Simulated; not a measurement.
# Ag4Sb4Li8, revPBE: a self-consistent calculation at fixed positions

Program: an electronic-structure code (development build), plane waves with its own PAW datasets. The cell is a slab in vacuum. It was generated, and needn't be a real material.

## Input

Lengths are in Å, energies in eV and positions fractional. Keys for the starting density, mixing and convergence are left out.

```yaml
crystal:
  lattice:
    - [4.737974, 0.0, 0.0]
    - [-2.390224, -4.091009, 0.0]
    - [0.0, 0.0, 31.40766965]
  atoms:
    - { symbol: Ag, position: [0.056355, 0.998224, 0.36674952] }
    - { symbol: Ag, position: [0.394505, 0.614503, 0.48432911] }
    - { symbol: Ag, position: [0.769099, 0.299946, 0.59884304] }
    - { symbol: Ag, position: [0.023476, 0.969778, 0.72936547] }
    - { symbol: Sb, position: [0.034548, 0.911079, 0.27063453] }
    - { symbol: Sb, position: [0.319603, 0.643854, 0.39530753] }
    - { symbol: Sb, position: [0.618397, 0.259503, 0.50371716] }
    - { symbol: Sb, position: [0.073933, 0.931457, 0.62644389] }
    - { symbol: Li, position: [0.41887, 0.641418, 0.29228024] }
    - { symbol: Li, position: [0.653536, 0.210061, 0.42016969] }
    - { symbol: Li, position: [0.038506, 0.926579, 0.52650603] }
    - { symbol: Li, position: [0.341876, 0.583626, 0.66566823] }
    - { symbol: Li, position: [0.729494, 0.321232, 0.3280431] }
    - { symbol: Li, position: [0.982602, 0.983025, 0.43915864] }
    - { symbol: Li, position: [0.426604, 0.635319, 0.57173878] }
    - { symbol: Li, position: [0.699426, 0.29183, 0.69076066] }
kpoints:
  mp_grid: { grid: [5, 5, 1], shift: [0.5, 0.5, 0.0] }
magnetization:
  spin_polarized: false
scf:
  occupations: { method: fermi_dirac }
  lower_state_search: "off"
hamiltonian:
  pseudopotentials: { kind: paw }
  xc: revpbe
efield:
  axis: 3
  dipole_correction: true
  amplitude: 0.24
basis:
  ecutwfc: 420
```

## Result

- Free energy: -57992.5816 eV per cell, -3624.5363 eV per atom (its zero depends on the PAW datasets)
- Energy extrapolated to zero smearing: -57992.4875 eV per cell
- Valence electrons: 160
- k-points at the start of the run: 13
- Spin: not polarised

Electrons near each atom are the smooth valence density's integral over a sphere (radii in Å: Ag 1.40, Sb 1.40, Li 1.40). The spheres may overlap, only waves up to 11 Å⁻¹ are summed, and the values aren't ionic charges.

| Atom | Electrons |
|---|---|
| Ag 1 | 18.12 |
| Ag 2 | 18.23 |
| Ag 3 | 18.06 |
| Ag 4 | 17.86 |
| Sb 5 | 13.01 |
| Sb 6 | 13.21 |
| Sb 7 | 13.29 |
| Sb 8 | 13.13 |
| Li 9 | 2.66 |
| Li 10 | 2.92 |
| Li 11 | 2.77 |
| Li 12 | 2.52 |
| Li 13 | 2.50 |
| Li 14 | 2.87 |
| Li 15 | 2.60 |
| Li 16 | 2.46 |

Long-wave Fourier components of the smooth valence density, as its integral over the cell times exp(-iG·r), in electrons:

| h k l | d, Å | Re | Im |
|---|---|---|---|
| 0 0 1 | 31.408 | -104 | -0.03 |
| 0 0 2 | 15.704 | 8.77 | 2.97 |
| 0 0 3 | 10.469 | 22.3 | -4.78 |
| 0 0 4 | 7.852 | -0.12 | 1.19 |
| 0 0 5 | 6.282 | -3.72 | 2.70 |
| 0 0 6 | 5.235 | -9.80 | 1.59 |
| 0 0 7 | 4.487 | -11.1 | -12.0 |
| 1 -1 0 | 4.109 | 18.4 | -11.7 |
| 0 1 0 | 4.091 | 24.3 | 6.14 |
| 1 0 0 | 4.091 | 23.9 | -9.73 |
| 1 -1 1 | 4.075 | 9.98 | -5.66 |
| 1 -1 -1 | 4.075 | -6.00 | 4.06 |
| 0 1 1 | 4.057 | 13.4 | 3.93 |
| 0 1 -1 | 4.057 | -14.1 | -1.21 |

This state isn't known to be the ground state.
